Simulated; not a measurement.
# ErNiSb, HSE06: a self-consistent calculation at fixed positions

Program: an electronic-structure code (development build), plane waves with its own PAW datasets. The cell matches entry 1524278 of the Crystallography Open Database, at 1.008 times its volume per atom.

## Input

Lengths are in Å, energies in eV and positions fractional. Keys for the starting density, mixing and convergence are left out.

```yaml
crystal:
  lattice:
    - [0.0, 3.144317, 3.144317]
    - [3.144317, 0.0, 3.144317]
    - [3.144317, 3.144317, 0.0]
  atoms:
    - { symbol: Er, position: [0.5, 0.5, 0.5] }
    - { symbol: Ni, position: [0.25, 0.25, 0.25] }
    - { symbol: Sb, position: [0.0, 0.0, 0.0] }
kpoints:
  mp_grid: { grid: [3, 3, 3], shift: [0, 0, 0] }
magnetization:
  spin_polarized: false
scf:
  occupations: { method: fermi_dirac }
hamiltonian:
  pseudopotentials: { kind: paw }
  xc: hse06
basis:
  ecutwfc: 420
```

## Result

The hybrid ran on the mesh above. Its free energy and density were then corrected to a 5×5×5 mesh, by adding the change that a PBE run showed between the two meshes.

- Free energy: -24412.4525 eV per cell, -8137.4842 eV per atom (its zero depends on the PAW datasets)
- Valence electrons: 55
- Spin: not polarised

Electrons near each atom are the smooth valence density's integral over a sphere (radii in Å: Er 1.40, Ni 1.38, Sb 1.40). The spheres may overlap, only waves up to 11 Å⁻¹ are summed, and the values aren't ionic charges.

| Atom | Electrons |
|---|---|
| Er 1 | 20.15 |
| Ni 2 | 17.84 |
| Sb 3 | 13.29 |

Long-wave Fourier components of the smooth valence density, as its integral over the cell times exp(-iG·r), in electrons:

| h k l | d, Å | Re | Im |
|---|---|---|---|
| 0 0 1 | 3.631 | -5.98 | -14.9 |
| 0 1 0 | 3.631 | -5.99 | -14.9 |
| 1 0 0 | 3.631 | -5.99 | -14.9 |
| 1 1 1 | 3.631 | -5.98 | 14.9 |
| 0 1 1 | 3.144 | 10.2 | 0.00 |
| 1 0 1 | 3.144 | 10.2 | 0.00 |
| 1 1 0 | 3.144 | 10.2 | 0.00 |
| 0 1 -1 | 2.223 | 29.5 | 0.01 |
| 1 0 -1 | 2.223 | 29.5 | 0.01 |
| 1 1 2 | 2.223 | 29.5 | 0.00 |
| 1 2 1 | 2.223 | 29.5 | 0.01 |
| 1 -1 0 | 2.223 | 29.5 | 0.00 |
| 2 1 1 | 2.223 | 29.5 | 0.01 |
| 0 1 2 | 1.896 | -4.22 | 10.0 |

A later search on this cell and these settings reached a lower state, so the state above isn't the ground state.
